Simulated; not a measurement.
# F2K4, BLYP: a self-consistent calculation at fixed positions

Program: an electronic-structure code (development build), plane waves with its own PAW datasets. The system is an isolated atom, molecule or cluster in a periodic box.

## Input

Lengths are in Å, energies in eV and positions fractional. Keys for the starting density, mixing and convergence are left out.

```yaml
crystal:
  lattice:
    - [13.244102, 0.0, 0.0]
    - [0.0, 13.244102, 0.0]
    - [0.0, 0.0, 13.244102]
  atoms:
    - { symbol: F, position: [0.5, 0.5, 0.5] }
    - { symbol: K, position: [0.392328406, 0.381724948, 0.388251587] }
    - { symbol: K, position: [0.382689802, 0.610851356, 0.611748413] }
    - { symbol: K, position: [0.607671594, 0.381724948, 0.611748413] }
    - { symbol: K, position: [0.617310198, 0.610851356, 0.388251587] }
    - { symbol: F, position: [0.724981793, 0.492576304, 0.5] }
kpoints:
  mp_grid: { grid: [1, 1, 1], shift: [0.0, 0.0, 0.0] }
magnetization:
  spin_polarized: false
scf:
  occupations: { method: fermi_dirac }
  lower_state_search: "off"
hamiltonian:
  pseudopotentials: { kind: paw }
  xc: blyp
basis:
  ecutwfc: 420
```

## Result

- Free energy: -7798.9659 eV per cell, -1299.8276 eV per atom (its zero depends on the PAW datasets)
- Energy extrapolated to zero smearing: -7798.9389 eV per cell
- Valence electrons: 50
- k-points at the start of the run: 1
- Spin: not polarised

Electrons near each atom are the smooth valence density's integral over a sphere (radii in Å: F 0.96, K 1.40). The spheres may overlap, only waves up to 11 Å⁻¹ are summed, and the values aren't ionic charges.

| Atom | Electrons |
|---|---|
| F 1 | 6.66 |
| K 2 | 7.80 |
| K 3 | 7.80 |
| K 4 | 7.81 |
| K 5 | 7.81 |
| F 6 | 6.63 |

Long-wave Fourier components of the smooth valence density, as its integral over the cell times exp(-iG·r), in electrons:

| h k l | d, Å | Re | Im |
|---|---|---|---|
| 0 0 1 | 13.244 | -40.4 | 0.01 |
| 0 1 0 | 13.244 | -40.0 | -0.96 |
| 1 0 0 | 13.244 | -34.0 | 6.94 |
| 0 1 1 | 9.365 | 33.0 | 0.79 |
| 0 1 -1 | 9.365 | 33.2 | 0.80 |
| 1 0 1 | 9.365 | 27.6 | -7.06 |
| 1 0 -1 | 9.365 | 26.6 | -7.06 |
| 1 1 0 | 9.365 | 27.1 | -6.15 |
| 1 -1 0 | 9.365 | 26.4 | -7.96 |
| 1 1 1 | 7.646 | -22.6 | 14.8 |
| 1 1 -1 | 7.646 | -21.6 | -2.07 |
| 1 -1 1 | 7.646 | -22.0 | -0.70 |
| 1 -1 -1 | 7.646 | -20.9 | 16.2 |
| 0 0 2 | 6.622 | 19.2 | -0.01 |

This state isn't known to be the ground state.
